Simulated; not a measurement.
# C3OSH4, PBE: a self-consistent calculation at fixed positions

Program: an electronic-structure code (development build), plane waves with its own PAW datasets. The system is an isolated atom, molecule or cluster in a periodic box.

## Input

Lengths are in Å, energies in eV and positions fractional. Keys for the starting density, mixing and convergence are left out.

```yaml
crystal:
  lattice:
    - [12.739998, 0.0, 0.0]
    - [0.0, 14.047809, 0.0]
    - [0.0, 0.0, 13.559754]
  atoms:
    - { symbol: C, position: [0.41934409, 0.426981338, 0.504209545] }
    - { symbol: C, position: [0.468925682, 0.48212822, 0.448123239] }
    - { symbol: C, position: [0.509539472, 0.577389964, 0.495554118] }
    - { symbol: O, position: [0.4699983, 0.579282628, 0.594990637] }
    - { symbol: S, position: [0.400882291, 0.484806539, 0.623353093] }
    - { symbol: H, position: [0.402742926, 0.363561268, 0.489134826] }
    - { symbol: H, position: [0.499997031, 0.463024852, 0.376646907] }
    - { symbol: H, position: [0.599117709, 0.584832388, 0.494546965] }
    - { symbol: H, position: [0.483399694, 0.636438732, 0.444128471] }
kpoints:
  mp_grid: { grid: [1, 1, 1], shift: [0.0, 0.0, 0.0] }
magnetization:
  spin_polarized: false
scf:
  occupations: { method: fixed }
  lower_state_search: "off"
hamiltonian:
  pseudopotentials: { kind: paw }
  xc: pbe
basis:
  ecutwfc: 420
```

## Result

- Free energy: -2282.5519 eV per cell, -253.6169 eV per atom (its zero depends on the PAW datasets)
- Valence electrons: 28
- k-points at the start of the run: 1
- Spin: not polarised

Electrons near each atom are the smooth valence density's integral over a sphere (radii in Å: C 1.06, O 0.95, S 1.32, H 0.66). The spheres may overlap, only waves up to 11 Å⁻¹ are summed, and the values aren't ionic charges.

| Atom | Electrons |
|---|---|
| C 1 | 4.82 |
| C 2 | 4.76 |
| C 3 | 4.57 |
| O 4 | 5.89 |
| S 5 | 5.94 |
| H 6 | 1.07 |
| H 7 | 0.87 |
| H 8 | 0.82 |
| H 9 | 0.84 |

Long-wave Fourier components of the smooth valence density, as its integral over the cell times exp(-iG·r), in electrons:

| h k l | d, Å | Re | Im |
|---|---|---|---|
| 0 1 0 | 14.048 | -24.8 | 2.25 |
| 0 0 1 | 13.560 | -24.0 | 5.13 |
| 1 0 0 | 12.740 | -25.0 | -6.97 |
| 0 1 1 | 9.756 | 20.0 | -6.62 |
| 0 1 -1 | 9.756 | 22.4 | 2.76 |
| 1 1 0 | 9.437 | 20.8 | 3.82 |
| 1 -1 0 | 9.437 | 23.5 | 8.82 |
| 1 0 1 | 9.285 | 24.1 | 1.41 |
| 1 0 -1 | 9.285 | 18.9 | 9.76 |
| 1 1 1 | 7.746 | -18.9 | 1.03 |
| 1 1 -1 | 7.746 | -16.4 | -6.76 |
| 1 -1 1 | 7.746 | -23.9 | -3.53 |
| 1 -1 -1 | 7.746 | -16.6 | -10.8 |
| 0 2 0 | 7.024 | 16.9 | -3.47 |

This state isn't known to be the ground state.
